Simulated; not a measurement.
# S, r2SCAN: a self-consistent calculation at fixed positions

Program: an electronic-structure code (development build), plane waves with its own PAW datasets. The system is an isolated atom, molecule or cluster in a periodic box.

## Input

Lengths are in Å, energies in eV and positions fractional. Keys for the starting density, mixing and convergence are left out.

```yaml
crystal:
  lattice:
    - [11.76863, 0.0, 0.0]
    - [0.0, 11.592679, 0.0]
    - [0.0, 0.0, 10.184467]
  atoms:
    - { symbol: S, position: [0.807559, 0.488696, 0.639501] }
kpoints:
  mp_grid: { grid: [1, 1, 1], shift: [0.0, 0.0, 0.0] }
magnetization:
  spin_polarized: false
scf:
  occupations: { method: cold, width: 0.2339 }
  lower_state_search: "off"
hamiltonian:
  pseudopotentials: { kind: paw }
  xc: r2scan
basis:
  ecutwfc: 500
```

## Result

- Free energy: -901.4972 eV per cell, -901.4972 eV per atom (its zero depends on the PAW datasets)
- Energy extrapolated to zero smearing: -901.4400 eV per cell
- Valence electrons: 6
- k-points at the start of the run: 1
- Spin: not polarised

Electrons near each atom are the smooth valence density's integral over a sphere (radii in Å: S 1.32). The spheres may overlap, only waves up to 11 Å⁻¹ are summed, and the values aren't ionic charges.

| Atom | Electrons |
|---|---|
| S 1 | 4.69 |

Long-wave Fourier components of the smooth valence density, as its integral over the cell times exp(-iG·r), in electrons:

| h k l | d, Å | Re | Im |
|---|---|---|---|
| 1 0 0 | 11.769 | 2.00 | 5.29 |
| 0 1 0 | 11.593 | -5.62 | -0.40 |
| 0 0 1 | 10.184 | -3.54 | 4.26 |
| 1 1 0 | 8.259 | -1.52 | -5.09 |
| 1 -1 0 | 8.259 | -2.23 | -4.82 |
| 1 0 1 | 7.701 | -4.93 | -1.70 |
| 1 0 -1 | 7.701 | 2.57 | -4.54 |
| 0 1 1 | 7.651 | 3.61 | -3.76 |
| 0 1 -1 | 7.651 | 3.04 | 4.23 |
| 1 1 1 | 6.415 | 4.52 | 1.93 |
| 1 1 -1 | 6.415 | -2.72 | 4.09 |
| 1 -1 1 | 6.415 | 4.75 | 1.27 |
| 1 -1 -1 | 6.415 | -2.11 | 4.44 |
| 2 0 0 | 5.884 | -3.55 | 3.13 |

This state isn't known to be the ground state.
